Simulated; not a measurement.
# Sn2Te2, r2SCAN: a self-consistent calculation at fixed positions

Program: an electronic-structure code (development build), plane waves with its own PAW datasets. The cell is strained, with displaced atoms. It was generated, and needn't be a real material.

## Input

Lengths are in Å, energies in eV and positions fractional. Keys for the starting density, mixing and convergence are left out.

```yaml
crystal:
  lattice:
    - [-3.067757, 6.239897, 3.139485]
    - [3.104934, 0.00948, 3.157703]
    - [3.076227, 3.10509, 0.038187]
  atoms:
    - { symbol: Sn, position: [0.005406, 0.97516, 0.024004] }
    - { symbol: Sn, position: [0.50266, 0.565865, 0.95583] }
    - { symbol: Te, position: [0.245549, 0.731322, 0.474692] }
    - { symbol: Te, position: [0.765445, 0.278697, 0.476247] }
kpoints:
  mp_grid: { grid: [3, 5, 5], shift: [0.5, 0.0, 0.0] }
magnetization:
  spin_polarized: false
scf:
  occupations: { method: fermi_dirac }
  lower_state_search: "off"
hamiltonian:
  pseudopotentials: { kind: paw }
  xc: r2scan
basis:
  ecutwfc: 500
```

## Result

- Free energy: -26067.6619 eV per cell, -6516.9155 eV per atom (its zero depends on the PAW datasets)
- Energy extrapolated to zero smearing: -26067.6555 eV per cell
- Valence electrons: 60
- k-points at the start of the run: 38
- Spin: not polarised

Electrons near each atom are the smooth valence density's integral over a sphere (radii in Å: Sn 1.40, Te 1.40). The spheres may overlap, only waves up to 11 Å⁻¹ are summed, and the values aren't ionic charges.

| Atom | Electrons |
|---|---|
| Sn 1 | 12.13 |
| Sn 2 | 12.08 |
| Te 3 | 14.16 |
| Te 4 | 14.14 |

Long-wave Fourier components of the smooth valence density, as its integral over the cell times exp(-iG·r), in electrons:

| h k l | d, Å | Re | Im |
|---|---|---|---|
| 1 0 0 | 7.171 | 1.79 | -0.27 |
| 0 1 0 | 3.778 | -2.61 | 5.40 |
| 0 1 1 | 3.740 | 3.47 | 1.75 |
| 1 0 1 | 3.732 | -1.32 | -4.34 |
| 1 1 1 | 3.614 | -2.57 | -3.54 |
| 1 -1 0 | 3.600 | -3.84 | 1.90 |
| 2 0 0 | 3.586 | -2.86 | 0.53 |
| 0 0 1 | 3.556 | -3.21 | -2.14 |
| 1 1 0 | 3.134 | 35.0 | -3.74 |
| 2 0 1 | 3.110 | 35.4 | 1.87 |
| 1 -1 -1 | 3.081 | 35.4 | -2.38 |
| 2 1 1 | 2.881 | -4.86 | 0.56 |
| 2 -1 0 | 2.850 | 0.80 | -4.61 |
| 1 0 -1 | 2.825 | -0.71 | 3.32 |

This state isn't known to be the ground state.
